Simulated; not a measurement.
# K2TeBr6, a composed functional: a self-consistent calculation at fixed positions

Program: an electronic-structure code (development build), plane waves with its own PAW datasets. The cell is strained, with displaced atoms. It was generated, and needn't be a real material.

## Input

Lengths are in Å, energies in eV and positions fractional. Keys for the starting density, mixing and convergence are left out.

```yaml
crystal:
  lattice:
    - [0.013798, 5.178511, 5.253662]
    - [5.270985, 0.075093, 5.192368]
    - [5.336123, 5.182354, 0.009955]
  atoms:
    - { symbol: K, position: [0.262974, 0.277714, 0.226926] }
    - { symbol: K, position: [0.770233, 0.75512, 0.74216] }
    - { symbol: Te, position: [0.01597, 0.009315, 0.981281] }
    - { symbol: Br, position: [0.772994, 0.252318, 0.236754] }
    - { symbol: Br, position: [0.217128, 0.776, 0.226548] }
    - { symbol: Br, position: [0.239768, 0.767213, 0.7637] }
    - { symbol: Br, position: [0.767748, 0.250506, 0.725374] }
    - { symbol: Br, position: [0.260231, 0.254344, 0.729939] }
    - { symbol: Br, position: [0.745591, 0.761813, 0.254141] }
kpoints:
  mp_grid: { grid: [3, 3, 3], shift: [0.0, 0.0, 0.0] }
magnetization:
  spin_polarized: false
scf:
  occupations: { method: fermi_dirac }
  lower_state_search: "off"
hamiltonian:
  pseudopotentials: { kind: paw }
  xc: { exchange: { slater: 0.28, b88: 0.72 }, correlation: pbesol }
basis:
  ecutwfc: 420
```

## Result

- Free energy: -26579.7468 eV per cell, -2953.3052 eV per atom (its zero depends on the PAW datasets)
- Energy extrapolated to zero smearing: -26579.7467 eV per cell
- Valence electrons: 76
- k-points at the start of the run: 14
- Spin: not polarised

Electrons near each atom are the smooth valence density's integral over a sphere (radii in Å: K 1.40, Te 1.40, Br 1.40). The spheres may overlap, only waves up to 11 Å⁻¹ are summed, and the values aren't ionic charges.

| Atom | Electrons |
|---|---|
| K 1 | 7.78 |
| K 2 | 7.78 |
| Te 3 | 14.29 |
| Br 4 | 6.10 |
| Br 5 | 6.28 |
| Br 6 | 6.18 |
| Br 7 | 6.13 |
| Br 8 | 6.11 |
| Br 9 | 6.07 |

Long-wave Fourier components of the smooth valence density, as its integral over the cell times exp(-iG·r), in electrons:

| h k l | d, Å | Re | Im |
|---|---|---|---|
| 1 1 1 | 6.064 | 15.3 | -0.41 |
| 0 0 1 | 6.047 | 14.2 | 1.57 |
| 1 0 0 | 6.042 | 16.2 | -1.10 |
| 0 1 0 | 5.948 | 14.0 | -0.92 |
| 0 1 1 | 5.296 | 9.35 | 2.23 |
| 1 1 0 | 5.218 | 9.32 | 0.16 |
| 1 0 1 | 5.142 | 9.55 | -1.81 |
| 1 0 -1 | 3.735 | 14.2 | -4.70 |
| 1 1 2 | 3.718 | 14.9 | -0.36 |
| 1 2 1 | 3.699 | 14.4 | -1.49 |
| 2 1 1 | 3.688 | 14.4 | -6.08 |
| 1 -1 0 | 3.662 | 14.9 | -1.32 |
| 0 1 -1 | 3.637 | 14.3 | -2.08 |
| 0 1 2 | 3.199 | 6.30 | 1.63 |

This state isn't known to be the ground state.
